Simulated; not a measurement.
# Ir2CB2Ce, PBE: a self-consistent calculation at fixed positions

Program: an electronic-structure code (development build), plane waves with its own PAW datasets. The cell is strained, with displaced atoms. It was generated, and needn't be a real material.

## Input

Lengths are in Å, energies in eV and positions fractional. Keys for the starting density, mixing and convergence are left out.

```yaml
crystal:
  lattice:
    - [0.000118, 3.937587, 0.000106]
    - [3.937809, 0.000118, 9.6e-05]
    - [1.968835, 1.96871, -5.297891]
  atoms:
    - { symbol: Ir, position: [0.732563, 0.243191, 0.509508] }
    - { symbol: Ir, position: [0.235154, 0.732519, 0.506604] }
    - { symbol: C, position: [0.996322, 0.014782, 0.000463] }
    - { symbol: B, position: [0.152734, 0.148012, 0.709249] }
    - { symbol: B, position: [0.857782, 0.858569, 0.283519] }
    - { symbol: Ce, position: [0.490413, 0.497656, 0.003545] }
kpoints:
  mp_grid: { grid: [5, 5, 4], shift: [0.0, 0.0, 0.5] }
magnetization:
  spin_polarized: false
scf:
  occupations: { method: fermi_dirac }
  lower_state_search: "off"
hamiltonian:
  pseudopotentials: { kind: paw }
  xc: pbe
basis:
  ecutwfc: 420
```

## Result

- Free energy: -31012.3859 eV per cell, -5168.7310 eV per atom (its zero depends on the PAW datasets)
- Energy extrapolated to zero smearing: -31012.3094 eV per cell
- Valence electrons: 56
- k-points at the start of the run: 50
- Spin: not polarised

Electrons near each atom are the smooth valence density's integral over a sphere (radii in Å: Ir 1.40, C 1.06, B 1.15, Ce 1.40). The spheres may overlap, only waves up to 11 Å⁻¹ are summed, and the values aren't ionic charges.

| Atom | Electrons |
|---|---|
| Ir 1 | 16.17 |
| Ir 2 | 16.16 |
| C 3 | 4.09 |
| B 4 | 3.36 |
| B 5 | 3.29 |
| Ce 6 | 9.27 |

Long-wave Fourier components of the smooth valence density, as its integral over the cell times exp(-iG·r), in electrons:

| h k l | d, Å | Re | Im |
|---|---|---|---|
| 0 0 1 | 5.298 | -17.5 | 1.22 |
| 0 1 0 | 3.691 | -1.88 | -0.47 |
| 0 1 1 | 3.691 | -0.03 | -0.20 |
| 1 0 0 | 3.691 | -1.31 | -0.40 |
| 1 0 1 | 3.691 | -1.00 | -0.20 |
| 1 1 1 | 2.784 | -9.65 | -2.40 |
| 1 -1 0 | 2.784 | -9.79 | -0.06 |
| 0 0 2 | 2.649 | 20.8 | -2.03 |
| 0 1 -1 | 2.629 | -2.95 | -0.18 |
| 1 0 -1 | 2.629 | -3.06 | -0.07 |
| 0 1 2 | 2.629 | -4.25 | -0.14 |
| 1 0 2 | 2.629 | -3.16 | -0.06 |
| 1 1 0 | 2.465 | 19.9 | 2.93 |
| 1 1 2 | 2.465 | 20.3 | 1.19 |

This state isn't known to be the ground state.
